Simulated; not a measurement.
# O6Pb2TeMg, r2SCAN: a self-consistent calculation at fixed positions

Program: an electronic-structure code (development build), plane waves with its own PAW datasets. The cell is strained, with displaced atoms. It was generated, and needn't be a real material.

## Input

Lengths are in Å, energies in eV and positions fractional. Keys for the starting density, mixing and convergence are left out.

```yaml
crystal:
  lattice:
    - [-0.013816, 4.002328, 4.04909]
    - [4.039838, -0.009914, 4.045188]
    - [4.027684, 3.986271, 0.002241]
  atoms:
    - { symbol: O, position: [0.724029, 0.273555, 0.286959] }
    - { symbol: O, position: [0.257638, 0.726902, 0.257136] }
    - { symbol: O, position: [0.246307, 0.75803, 0.710841] }
    - { symbol: O, position: [0.714951, 0.274184, 0.733072] }
    - { symbol: O, position: [0.272895, 0.264861, 0.719338] }
    - { symbol: O, position: [0.756086, 0.741472, 0.264639] }
    - { symbol: Pb, position: [0.188926, 0.279406, 0.261548] }
    - { symbol: Pb, position: [0.740332, 0.738154, 0.73838] }
    - { symbol: Te, position: [0.498117, 0.530214, 0.470676] }
    - { symbol: Mg, position: [0.981854, 0.998676, 0.02833] }
kpoints:
  mp_grid: { grid: [4, 4, 4], shift: [0.5, 0.0, 0.0] }
magnetization:
  spin_polarized: false
scf:
  occupations: { method: fermi_dirac, width: 0.0297 }
  lower_state_search: "off"
hamiltonian:
  pseudopotentials: { kind: paw }
  xc: r2scan
basis:
  ecutwfc: 500
```

## Result

- Free energy: -36173.7981 eV per cell, -3617.3798 eV per atom (its zero depends on the PAW datasets)
- Energy extrapolated to zero smearing: -36173.7981 eV per cell
- Valence electrons: 90
- k-points at the start of the run: 32
- Spin: not polarised

Electrons near each atom are the smooth valence density's integral over a sphere (radii in Å: O 0.95, Pb 1.40, Te 1.40, Mg 1.40). The spheres may overlap, only waves up to 11 Å⁻¹ are summed, and the values aren't ionic charges.

| Atom | Electrons |
|---|---|
| O 1 | 5.87 |
| O 2 | 5.85 |
| O 3 | 5.76 |
| O 4 | 5.75 |
| O 5 | 5.71 |
| O 6 | 5.81 |
| Pb 7 | 11.77 |
| Pb 8 | 11.74 |
| Te 9 | 15.82 |
| Mg 10 | 9.36 |

Long-wave Fourier components of the smooth valence density, as the integral over the cell of the density times exp(-iG·r), in electrons:

| h k l | d, Å | Re | Im |
|---|---|---|---|
| 1 0 0 | 4.665 | -3.43 | 1.31 |
| 0 1 0 | 4.659 | -9.16 | 2.43 |
| 1 1 1 | 4.643 | -5.81 | -0.47 |
| 0 0 1 | 4.640 | -10.1 | -3.65 |
| 1 1 0 | 4.046 | 10.7 | -2.19 |
| 0 1 1 | 4.041 | 11.3 | 1.13 |
| 1 0 1 | 3.999 | 10.9 | -3.04 |
| 1 0 -1 | 2.860 | 20.5 | 4.51 |
| 1 2 1 | 2.858 | 20.9 | 2.15 |
| 1 -1 0 | 2.852 | 20.2 | 3.09 |
| 2 1 1 | 2.846 | 20.0 | 6.27 |
| 0 1 -1 | 2.842 | 20.4 | -2.68 |
| 1 1 2 | 2.833 | 21.2 | 0.94 |
| 2 1 0 | 2.440 | -3.57 | 1.42 |

This state isn't known to be the ground state.
